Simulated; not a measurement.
# Pu2B4, r2SCAN +U: a self-consistent calculation at fixed positions

Program: an electronic-structure code (development build), plane waves with its own PAW datasets. The cell matches entry 1510812 of the Crystallography Open Database, at 1.036 times its volume per atom.

## Input

Lengths are in Å, energies in eV and positions fractional. Keys for the starting density, mixing and convergence are left out.

```yaml
crystal:
  lattice:
    - [1.61214215, 2.79231198, 0.0]
    - [4.83642646, -2.79231198, 0.0]
    - [0.0, 0.0, 3.99630317]
  atoms:
    - { symbol: Pu, position: [0.0, 0.0, 0.0], spin: 5.0 }
    - { symbol: Pu, position: [0.5, 0.5, 0.0], spin: -5.0 }
    - { symbol: B, position: [0.0, 0.3333, 0.5] }
    - { symbol: B, position: [0.5, 0.8333, 0.5] }
    - { symbol: B, position: [0.49995, 0.16665, 0.5] }
    - { symbol: B, position: [0.99995, 0.66665, 0.5] }
kpoints:
  mp_grid: { grid: [6, 3, 5], shift: [0.0, 0.0, 0.0] }
magnetization:
  spin_polarized: true
scf:
  occupations: { method: fermi_dirac, width: 0.0427 }
hamiltonian:
  pseudopotentials: { kind: paw }
  xc: r2scan
  hubbard:
    projectors: all-electron-ortho-atomic
    sites: [{ species: Pu, l: f, u_eff: 4.94 }]
basis:
  ecutwfc: 500
```

## Result

- Free energy: -30782.9761 eV per cell, -5130.4960 eV per atom (its zero depends on the PAW datasets)
- Energy extrapolated to zero smearing: -30782.9709 eV per cell
- Valence electrons: 44
- k-points at the start of the run: 30
- Spin: collinear
- Total spin moment of the cell: about 0.0 μB

Electrons near each atom are the smooth valence density's integral over a sphere (radii in Å: Pu 1.40, B 1.15). The spheres may overlap, only waves up to 11 Å⁻¹ are summed, and the values aren't ionic charges. The spin moments are the program's own, from other spheres that don't overlap.

| Atom | Electrons | Spin moment, μB |
|---|---|---|
| Pu 1 | 13.49 | 4.63 |
| Pu 2 | 13.49 | -4.63 |
| B 3 | 3.11 | 0.02 |
| B 4 | 3.11 | -0.02 |
| B 5 | 3.11 | -0.02 |
| B 6 | 3.11 | 0.02 |

Long-wave Fourier components of the smooth valence density, as the integral over the cell of the density times exp(-iG·r), in electrons:

| h k l | d, Å | Re | Im |
|---|---|---|---|
| 0 0 1 | 3.996 | 12.3 | 0.00 |
| 0 2 0 | 2.792 | 10.8 | 0.00 |
| 1 1 0 | 2.792 | 10.8 | 0.00 |
| 1 -1 0 | 2.792 | 10.8 | 0.00 |
| 0 2 1 | 2.289 | 11.2 | 0.00 |
| 0 2 -1 | 2.289 | 11.2 | 0.00 |
| 1 1 1 | 2.289 | 11.1 | 0.00 |
| 1 1 -1 | 2.289 | 11.1 | 0.00 |
| 1 -1 1 | 2.289 | 11.1 | 0.00 |
| 1 -1 -1 | 2.289 | 11.1 | 0.00 |
| 0 0 2 | 1.998 | 9.06 | 0.00 |
| 0 2 2 | 1.625 | 3.38 | 0.00 |
| 0 2 -2 | 1.625 | 3.38 | 0.00 |
| 1 1 2 | 1.625 | 3.22 | 0.00 |

This state isn't known to be the ground state. An open f shell has many self-consistent states, and a run often ends in a higher one.
